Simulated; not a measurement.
# Ru4Eu2Ge4, r2SCAN: a self-consistent calculation at fixed positions

Program: an electronic-structure code (development build), plane waves with its own PAW datasets. The cell is a known structure type with other elements put in, at an estimated volume. It was generated, and needn't be a real material.

## Input

Lengths are in Å, energies in eV and positions fractional. Keys for the starting density, mixing and convergence are left out.

```yaml
crystal:
  lattice:
    - [2.12928067, 6.38784201, -4.98345528]
    - [4.25856134, 0.0, 0.0]
    - [-2.12928067, 2.12928067, 4.98345528]
  atoms:
    - { symbol: Ru, position: [0.125, 0.25, 0.625] }
    - { symbol: Ru, position: [0.625, 0.25, 0.125] }
    - { symbol: Ru, position: [0.375, 0.75, 0.875] }
    - { symbol: Ru, position: [0.875, 0.75, 0.375] }
    - { symbol: Eu, position: [0.0, 0.0, 0.0] }
    - { symbol: Eu, position: [0.5, 0.0, 0.5] }
    - { symbol: Ge, position: [0.3155, 0.369, 0.0535] }
    - { symbol: Ge, position: [0.8155, 0.369, 0.5535] }
    - { symbol: Ge, position: [0.1845, 0.631, 0.4465] }
    - { symbol: Ge, position: [0.6845, 0.631, 0.9465] }
kpoints:
  mp_grid: { grid: [3, 5, 4], shift: [0.0, 0.5, 0.5] }
magnetization:
  spin_polarized: true
scf:
  occupations: { method: fermi_dirac }
hamiltonian:
  pseudopotentials: { kind: paw }
  xc: r2scan
basis:
  ecutwfc: 500
```

## Result

- Free energy: -58341.0350 eV per cell, -5834.1035 eV per atom (its zero depends on the PAW datasets)
- Energy extrapolated to zero smearing: -58340.8825 eV per cell
- Valence electrons: 154
- k-points at the start of the run: 30
- Spin: collinear
- Total spin moment of the cell: about 13.7 μB

Electrons near each atom are the smooth valence density's integral over a sphere (radii in Å: Ru 1.40, Eu 1.40, Ge 1.40). The spheres may overlap, only waves up to 11 Å⁻¹ are summed, and the values aren't ionic charges. The spin moments are the program's own, from other spheres that don't overlap.

| Atom | Electrons | Spin moment, μB |
|---|---|---|
| Ru 1 | 15.39 | -0.04 |
| Ru 2 | 15.39 | -0.04 |
| Ru 3 | 15.39 | -0.04 |
| Ru 4 | 15.39 | -0.04 |
| Eu 5 | 14.74 | 6.71 |
| Eu 6 | 14.74 | 6.71 |
| Ge 7 | 13.52 | 0.00 |
| Ge 8 | 13.52 | 0.00 |
| Ge 9 | 13.52 | 0.00 |
| Ge 10 | 13.52 | 0.00 |

Long-wave Fourier components of the smooth valence density, as its integral over the cell times exp(-iG·r), in electrons:

| h k l | d, Å | Re | Im |
|---|---|---|---|
| 1 0 -1 | 4.984 | -29.9 | 0.00 |
| 0 1 0 | 3.916 | -6.41 | 0.00 |
| 1 1 -1 | 3.916 | -6.41 | 0.00 |
| 1 0 1 | 3.916 | -6.41 | 0.00 |
| 2 0 0 | 3.916 | -6.41 | 0.00 |
| 1 -1 1 | 3.011 | 19.4 | 0.00 |
| 2 1 0 | 3.011 | 19.4 | 0.00 |
| 0 0 2 | 2.619 | 44.9 | 0.00 |
| 1 -1 -1 | 2.619 | 44.9 | 0.00 |
| 2 1 -2 | 2.619 | 44.9 | 0.00 |
| 3 0 -1 | 2.619 | 44.9 | 0.00 |
| 0 1 -2 | 2.577 | 47.1 | 0.00 |
| 3 1 -1 | 2.577 | 47.1 | 0.00 |
| 1 1 1 | 2.577 | 47.1 | 0.00 |

This state isn't known to be the ground state.
